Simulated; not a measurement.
# KSbF6, r2SCAN: a self-consistent calculation at fixed positions

Program: an electronic-structure code (development build), plane waves with its own PAW datasets. The cell is a known structure type with other elements put in, at an estimated volume. It was generated, and needn't be a real material.

## Input

Lengths are in Å, energies in eV and positions fractional. Keys for the starting density, mixing and convergence are left out.

```yaml
crystal:
  lattice:
    - [3.886938, 2.244127, 2.708337]
    - [-3.886938, 2.244127, 2.708337]
    - [0.0, -4.488253, 2.708337]
  atoms:
    - { symbol: K, position: [0.5, 0.5, 0.5] }
    - { symbol: Sb, position: [0.0, 0.0, 0.0] }
    - { symbol: F, position: [0.1993, 0.2839, 0.9179] }
    - { symbol: F, position: [0.9179, 0.1993, 0.2839] }
    - { symbol: F, position: [0.2839, 0.9179, 0.1993] }
    - { symbol: F, position: [0.8007, 0.7161, 0.0821] }
    - { symbol: F, position: [0.0821, 0.8007, 0.7161] }
    - { symbol: F, position: [0.7161, 0.0821, 0.8007] }
kpoints:
  mp_grid: { grid: [4, 4, 4], shift: [0.0, 0.0, 0.0] }
magnetization:
  spin_polarized: false
scf:
  occupations: { method: fermi_dirac }
  lower_state_search: "off"
hamiltonian:
  pseudopotentials: { kind: paw }
  xc: r2scan
basis:
  ecutwfc: 500
```

## Result

- Free energy: -12904.5039 eV per cell, -1613.0630 eV per atom (its zero depends on the PAW datasets)
- Energy extrapolated to zero smearing: -12904.5039 eV per cell
- Valence electrons: 66
- k-points at the start of the run: 14
- Spin: not polarised

Electrons near each atom are the smooth valence density's integral over a sphere (radii in Å: K 1.40, Sb 1.40, F 0.96). The spheres may overlap, only waves up to 11 Å⁻¹ are summed, and the values aren't ionic charges.

| Atom | Electrons |
|---|---|
| K 1 | 7.76 |
| Sb 2 | 14.94 |
| F 3 | 6.80 |
| F 4 | 6.80 |
| F 5 | 6.80 |
| F 6 | 6.80 |
| F 7 | 6.80 |
| F 8 | 6.80 |

Long-wave Fourier components of the smooth valence density, as the integral over the cell of the density times exp(-iG·r), in electrons:

| h k l | d, Å | Re | Im |
|---|---|---|---|
| 0 0 1 | 5.184 | 17.4 | 0.00 |
| 1 0 0 | 5.184 | 17.4 | 0.00 |
| 0 1 0 | 5.184 | 17.4 | 0.00 |
| 1 0 -1 | 3.887 | 16.2 | 0.00 |
| 1 -1 0 | 3.887 | 16.2 | 0.00 |
| 0 1 -1 | 3.887 | 16.2 | 0.00 |
| 1 0 1 | 3.478 | 15.7 | 0.00 |
| 1 1 0 | 3.478 | 15.7 | 0.00 |
| 0 1 1 | 3.478 | 15.7 | 0.00 |
| 1 1 -1 | 3.110 | 10.2 | 0.00 |
| 1 -1 1 | 3.110 | 10.2 | 0.00 |
| 1 -1 -1 | 3.110 | 10.2 | 0.00 |
| 1 1 1 | 2.708 | -21.9 | 0.00 |
| 0 0 2 | 2.592 | -0.02 | 0.00 |

This state isn't known to be the ground state.
